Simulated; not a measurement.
# Sr3Pd3Sn9, r2SCAN: a self-consistent calculation at fixed positions

Program: an electronic-structure code (development build), plane waves with its own PAW datasets. The cell is a slab in vacuum. It was generated, and needn't be a real material.

## Input

Lengths are in Å, energies in eV and positions fractional. Keys for the starting density, mixing and convergence are left out.

```yaml
crystal:
  lattice:
    - [6.629569, 0.0, 0.0]
    - [1.78447, 4.292901, 0.0]
    - [0.0, 0.0, 29.730989]
  atoms:
    - { symbol: Sr, position: [0.150471, 0.956448, 0.34943597] }
    - { symbol: Sr, position: [0.460465, 0.755927, 0.48401638] }
    - { symbol: Sr, position: [0.798285, 0.532234, 0.65294702] }
    - { symbol: Pd, position: [0.733927, 0.651228, 0.28589698] }
    - { symbol: Pd, position: [0.061933, 0.449566, 0.43468481] }
    - { symbol: Pd, position: [0.393606, 0.300249, 0.60284512] }
    - { symbol: Sn, position: [0.721539, 0.618728, 0.38447531] }
    - { symbol: Sn, position: [0.025783, 0.464141, 0.52327582] }
    - { symbol: Sn, position: [0.33775, 0.321063, 0.68620909] }
    - { symbol: Sn, position: [0.617883, 0.150143, 0.29545316] }
    - { symbol: Sn, position: [0.863949, 0.13286, 0.46088343] }
    - { symbol: Sn, position: [0.158562, 0.871344, 0.61618885] }
    - { symbol: Sn, position: [0.495511, 0.185894, 0.40403163] }
    - { symbol: Sn, position: [0.814104, 0.01532, 0.55818333] }
    - { symbol: Sn, position: [0.07932, 0.903681, 0.71410302] }
kpoints:
  mp_grid: { grid: [3, 4, 1], shift: [0.5, 0.5, 0.0] }
magnetization:
  spin_polarized: false
scf:
  occupations: { method: fermi_dirac, width: 0.0859 }
  lower_state_search: "off"
hamiltonian:
  pseudopotentials: { kind: paw }
  xc: r2scan
efield:
  axis: 3
  dipole_correction: true
basis:
  ecutwfc: 500
```

## Result

- Free energy: -85971.3617 eV per cell, -5731.4241 eV per atom (its zero depends on the PAW datasets)
- Energy extrapolated to zero smearing: -85971.2865 eV per cell
- Valence electrons: 210
- k-points at the start of the run: 6
- Spin: not polarised

Electrons near each atom are the smooth valence density's integral over a sphere (radii in Å: Sr 1.40, Pd 1.40, Sn 1.40). The spheres may overlap, only waves up to 11 Å⁻¹ are summed, and the values aren't ionic charges.

| Atom | Electrons |
|---|---|
| Sr 1 | 7.96 |
| Sr 2 | 8.03 |
| Sr 3 | 7.99 |
| Pd 4 | 17.50 |
| Pd 5 | 17.51 |
| Pd 6 | 17.34 |
| Sn 7 | 12.44 |
| Sn 8 | 12.37 |
| Sn 9 | 12.32 |
| Sn 10 | 12.52 |
| Sn 11 | 12.47 |
| Sn 12 | 12.37 |
| Sn 13 | 12.46 |
| Sn 14 | 12.40 |
| Sn 15 | 12.25 |

Long-wave Fourier components of the smooth valence density, as its integral over the cell times exp(-iG·r), in electrons:

| h k l | d, Å | Re | Im |
|---|---|---|---|
| 0 0 1 | 29.731 | -141 | -5.94 |
| 0 0 2 | 14.866 | 14.0 | 3.40 |
| 0 0 3 | 9.910 | 41.0 | -0.64 |
| 0 0 4 | 7.433 | -12.9 | 9.05 |
| 1 0 0 | 6.122 | 12.2 | 10.8 |
| 1 0 1 | 5.996 | 29.1 | 10.1 |
| 1 0 -1 | 5.996 | -57.3 | -17.7 |
| 0 0 5 | 5.946 | -9.04 | -21.3 |
| 1 0 2 | 5.661 | -12.8 | -8.13 |
| 1 0 -2 | 5.661 | 49.7 | 0.42 |
| 1 0 3 | 5.208 | -32.4 | -18.8 |
| 1 0 -3 | 5.208 | -9.41 | 10.0 |
| 0 0 6 | 4.955 | -17.1 | 19.3 |
| 1 0 4 | 4.725 | 41.3 | 32.1 |

This state isn't known to be the ground state.
